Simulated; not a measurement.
# PtO3V, r2SCAN +U: a self-consistent calculation at fixed positions

Program: an electronic-structure code (development build), plane waves with its own PAW datasets. The cell is a known structure type with other elements put in, then strained and with its atoms displaced. It was generated, and needn't be a real material.

## Input

Lengths are in Å, energies in eV and positions fractional. Keys for the starting density, mixing and convergence are left out.

```yaml
crystal:
  lattice:
    - [3.645086, 0.023884, -0.004998]
    - [0.023884, 3.617965, 0.017876]
    - [-0.004998, 0.017876, 3.602792]
  atoms:
    - { symbol: Pt, position: [0.006463, 0.995779, 0.001078] }
    - { symbol: O, position: [0.519734, 0.507264, 0.995581] }
    - { symbol: O, position: [0.010164, 0.489621, 0.489239] }
    - { symbol: O, position: [0.491275, 0.994956, 0.511643] }
    - { symbol: V, position: [0.48448, 0.504924, 0.501969], spin: 2.0 }
kpoints:
  mp_grid: { grid: [5, 5, 5], shift: [0.5, 0.5, 0.5] }
magnetization:
  spin_polarized: true
scf:
  occupations: { method: fermi_dirac }
hamiltonian:
  pseudopotentials: { kind: paw }
  xc: r2scan
  hubbard:
    projectors: all-electron-ortho-atomic
    sites:
      - { species: V, l: d, u_eff: 3.97 }
      - { species: O, l: p, u_eff: 2.89 }
basis:
  ecutwfc: 500
```

## Result

- Free energy: -17148.5440 eV per cell, -3429.7088 eV per atom (its zero depends on the PAW datasets)
- Energy extrapolated to zero smearing: -17148.5073 eV per cell
- Valence electrons: 49
- k-points at the start of the run: 63
- Spin: collinear
- Total spin moment of the cell: about -1.0 μB

Electrons near each atom are the smooth valence density's integral over a sphere (radii in Å: Pt 1.40, O 0.95, V 1.40). The spheres may overlap, only waves up to 11 Å⁻¹ are summed, and the values aren't ionic charges. The spin moments are the program's own, from other spheres that don't overlap.

| Atom | Electrons | Spin moment, μB |
|---|---|---|
| Pt 1 | 16.50 | -1.21 |
| O 2 | 5.89 | -0.22 |
| O 3 | 5.88 | -0.23 |
| O 4 | 5.88 | -0.24 |
| V 5 | 14.80 | 0.75 |

Long-wave Fourier components of the smooth valence density, as its integral over the cell times exp(-iG·r), in electrons:

| h k l | d, Å | Re | Im |
|---|---|---|---|
| 1 0 0 | 3.645 | -1.53 | -1.39 |
| 0 1 0 | 3.618 | -1.54 | 0.68 |
| 0 0 1 | 3.603 | -1.57 | 0.20 |
| 1 1 0 | 2.585 | 12.4 | -0.68 |
| 1 0 -1 | 2.566 | 12.3 | 2.14 |
| 0 1 1 | 2.566 | 12.4 | 0.63 |
| 1 0 1 | 2.559 | 12.4 | 0.49 |
| 1 -1 0 | 2.551 | 12.3 | 0.43 |
| 0 1 -1 | 2.540 | 12.3 | 0.04 |
| 1 1 1 | 2.105 | 10.9 | -0.67 |
| 1 1 -1 | 2.095 | 10.9 | -0.87 |
| 1 -1 -1 | 2.091 | 10.8 | -1.95 |
| 1 -1 1 | 2.073 | 10.7 | -1.73 |
| 2 0 0 | 1.822 | 18.4 | -0.20 |

This state isn't known to be the ground state.
